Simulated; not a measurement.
# Re2Cu2O8, r2SCAN: a self-consistent calculation at fixed positions

Program: an electronic-structure code (development build), plane waves with its own PAW datasets. The cell is a known structure type with other elements put in, at an estimated volume. It was generated, and needn't be a real material.

## Input

Lengths are in Å, energies in eV and positions fractional. Keys for the starting density, mixing and convergence are left out.

```yaml
crystal:
  lattice:
    - [4.79163955, 0.0, 0.0]
    - [0.0, 5.61941525, 0.0]
    - [-0.24427142, 0.0, 5.06324017]
  atoms:
    - { symbol: Re, position: [0.0, 0.16966, 0.25] }
    - { symbol: Re, position: [0.0, 0.83034, 0.75] }
    - { symbol: Cu, position: [0.5, 0.6811, 0.25] }
    - { symbol: Cu, position: [0.5, 0.3189, 0.75] }
    - { symbol: O, position: [0.2078, 0.1056, 0.9375] }
    - { symbol: O, position: [0.7922, 0.1056, 0.5625] }
    - { symbol: O, position: [0.7922, 0.8944, 0.0625] }
    - { symbol: O, position: [0.2078, 0.8944, 0.4375] }
    - { symbol: O, position: [0.2595, 0.3712, 0.3881] }
    - { symbol: O, position: [0.7405, 0.3712, 0.1119] }
    - { symbol: O, position: [0.7405, 0.6288, 0.6119] }
    - { symbol: O, position: [0.2595, 0.6288, 0.8881] }
kpoints:
  mp_grid: { grid: [4, 3, 4], shift: [0.0, 0.5, 0.5] }
magnetization:
  spin_polarized: false
scf:
  occupations: { method: fermi_dirac }
  lower_state_search: "off"
hamiltonian:
  pseudopotentials: { kind: paw }
  xc: r2scan
basis:
  ecutwfc: 500
```

## Result

- Free energy: -39568.7353 eV per cell, -3297.3946 eV per atom (its zero depends on the PAW datasets)
- Energy extrapolated to zero smearing: -39568.7050 eV per cell
- Valence electrons: 116
- k-points at the start of the run: 16
- Spin: not polarised

Electrons near each atom are the smooth valence density's integral over a sphere (radii in Å: Re 1.40, Cu 1.40, O 0.95). The spheres may overlap, only waves up to 11 Å⁻¹ are summed, and the values aren't ionic charges.

| Atom | Electrons |
|---|---|
| Re 1 | 14.70 |
| Re 2 | 14.70 |
| Cu 3 | 18.38 |
| Cu 4 | 18.38 |
| O 5 | 5.77 |
| O 6 | 5.77 |
| O 7 | 5.77 |
| O 8 | 5.77 |
| O 9 | 5.72 |
| O 10 | 5.72 |
| O 11 | 5.72 |
| O 12 | 5.72 |

Long-wave Fourier components of the smooth valence density, as its integral over the cell times exp(-iG·r), in electrons:

| h k l | d, Å | Re | Im |
|---|---|---|---|
| 0 1 0 | 5.619 | -0.68 | 0.00 |
| 1 0 0 | 4.786 | -6.81 | 0.00 |
| 0 1 1 | 3.762 | 7.10 | 0.00 |
| 0 1 -1 | 3.762 | -7.10 | 0.00 |
| 1 1 0 | 3.644 | 27.0 | 0.00 |
| 1 -1 0 | 3.644 | 27.0 | 0.00 |
| 1 1 -1 | 3.010 | 38.7 | 0.00 |
| 1 -1 -1 | 3.010 | -38.7 | 0.00 |
| 1 1 1 | 2.907 | -37.9 | 0.00 |
| 1 -1 1 | 2.907 | 37.9 | 0.00 |
| 0 2 0 | 2.810 | -22.9 | 0.00 |
| 0 0 2 | 2.532 | -26.1 | 0.00 |
| 0 2 1 | 2.457 | -15.2 | 0.00 |
| 0 2 -1 | 2.457 | 15.2 | 0.00 |

This state isn't known to be the ground state.
